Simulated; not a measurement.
# As4W2, a composed functional: a self-consistent calculation at fixed positions

Program: an electronic-structure code (development build), plane waves with its own PAW datasets. The cell is a known structure type with other elements put in, at an estimated volume. It was generated, and needn't be a real material.

## Input

Lengths are in Å, energies in eV and positions fractional. Keys for the starting density, mixing and convergence are left out.

```yaml
crystal:
  lattice:
    - [3.30604261, 0.0, 0.0]
    - [1.6530218, -5.82879481, 0.0]
    - [0.0, 0.0, -5.19498645]
  atoms:
    - { symbol: As, position: [0.4299, 0.1402, 0.8833] }
    - { symbol: As, position: [0.5701, 0.8598, 0.3833] }
    - { symbol: As, position: [0.298, 0.404, 0.1997] }
    - { symbol: As, position: [0.702, 0.596, 0.6997] }
    - { symbol: W, position: [0.09314, 0.81372, 0.0] }
    - { symbol: W, position: [0.90686, 0.18628, 0.5] }
kpoints:
  mp_grid: { grid: [6, 3, 4], shift: [0.5, 0.0, 0.5] }
magnetization:
  spin_polarized: false
scf:
  occupations: { method: methfessel_paxton, width: 0.0442 }
  lower_state_search: "off"
hamiltonian:
  pseudopotentials: { kind: paw }
  xc: { exchange: rpw86, correlation: pbe }
basis:
  ecutwfc: 420
```

## Result

- Free energy: -40469.1960 eV per cell, -6744.8660 eV per atom (its zero depends on the PAW datasets)
- Energy extrapolated to zero smearing: -40469.1961 eV per cell
- Valence electrons: 88
- k-points at the start of the run: 18
- Spin: not polarised

Electrons near each atom are the smooth valence density's integral over a sphere (radii in Å: As 1.40, W 1.40). The spheres may overlap, only waves up to 11 Å⁻¹ are summed, and the values aren't ionic charges.

| Atom | Electrons |
|---|---|
| As 1 | 14.59 |
| As 2 | 14.59 |
| As 3 | 14.45 |
| As 4 | 14.45 |
| W 5 | 12.57 |
| W 6 | 12.57 |

Long-wave Fourier components of the smooth valence density, as the integral over the cell of the density times exp(-iG·r), in electrons:

| h k l | d, Å | Re | Im |
|---|---|---|---|
| 0 1 0 | 5.829 | 4.07 | 0.00 |
| 0 1 1 | 3.878 | -0.57 | -0.17 |
| 0 1 -1 | 3.878 | 0.57 | -0.17 |
| 1 0 0 | 3.181 | -11.9 | 0.00 |
| 1 1 0 | 3.181 | -11.9 | 0.00 |
| 0 2 0 | 2.914 | -6.57 | 0.00 |
| 1 0 1 | 2.713 | -11.7 | -18.7 |
| 1 0 -1 | 2.713 | 11.7 | -18.7 |
| 1 1 1 | 2.713 | 11.7 | 18.7 |
| 1 1 -1 | 2.713 | -11.7 | 18.7 |
| 0 0 2 | 2.598 | -0.70 | 7.29 |
| 0 2 1 | 2.542 | 27.6 | 0.51 |
| 0 2 -1 | 2.542 | -27.6 | 0.51 |
| 1 2 0 | 2.518 | 7.41 | 0.00 |

This state isn't known to be the ground state.
